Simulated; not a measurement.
# ThSe, a composed functional: a self-consistent calculation at fixed positions

Program: an electronic-structure code (development build), plane waves with its own PAW datasets. The cell is a known structure type with other elements put in, at an estimated volume. It was generated, and needn't be a real material.

## Input

Lengths are in Å, energies in eV and positions fractional. Keys for the starting density, mixing and convergence are left out.

```yaml
crystal:
  lattice:
    - [0.0, 2.954537, 2.954537]
    - [2.954537, 0.0, 2.954537]
    - [2.954537, 2.954537, 0.0]
  atoms:
    - { symbol: Th, position: [0.5, 0.5, 0.5] }
    - { symbol: Se, position: [0.0, 0.0, 0.0] }
kpoints:
  mp_grid: { grid: [5, 5, 5], shift: [0.0, 0.0, 0.0] }
magnetization:
  spin_polarized: false
scf:
  occupations: { method: cold, width: 0.0106 }
  lower_state_search: "off"
hamiltonian:
  pseudopotentials: { kind: paw }
  xc:
    exchange: { pbe: { weight: 1.0, kappa: 0.898, mu: 0.1369 } }
    correlation: pbesol
basis:
  ecutwfc: 420
```

## Result

- Free energy: -18521.1082 eV per cell, -9260.5541 eV per atom (its zero depends on the PAW datasets)
- Energy extrapolated to zero smearing: -18521.1081 eV per cell
- Valence electrons: 28
- k-points at the start of the run: 10
- Spin: not polarised

Electrons near each atom are the smooth valence density's integral over a sphere (radii in Å: Th 1.40, Se 1.40). The spheres may overlap, only waves up to 11 Å⁻¹ are summed, and the values aren't ionic charges.

| Atom | Electrons |
|---|---|
| Th 1 | 8.57 |
| Se 2 | 15.34 |

Long-wave Fourier components of the smooth valence density, as its integral over the cell times exp(-iG·r), in electrons:

| h k l | d, Å | Re | Im |
|---|---|---|---|
| 0 0 1 | 3.412 | 6.92 | 0.00 |
| 0 1 0 | 3.412 | 6.92 | 0.00 |
| 1 0 0 | 3.412 | 6.92 | 0.00 |
| 1 1 1 | 3.412 | 6.92 | 0.00 |
| 0 1 1 | 2.954 | 14.4 | 0.00 |
| 1 0 1 | 2.954 | 14.4 | 0.00 |
| 1 1 0 | 2.954 | 14.4 | 0.00 |
| 1 2 1 | 2.089 | 9.44 | 0.00 |
| 2 1 1 | 2.089 | 9.44 | 0.00 |
| 0 1 -1 | 2.089 | 9.44 | 0.00 |
| 1 0 -1 | 2.089 | 9.44 | 0.00 |
| 1 1 2 | 2.089 | 9.44 | 0.00 |
| 1 -1 0 | 2.089 | 9.44 | 0.00 |
| 0 1 2 | 1.782 | 6.37 | 0.00 |

This state isn't known to be the ground state.
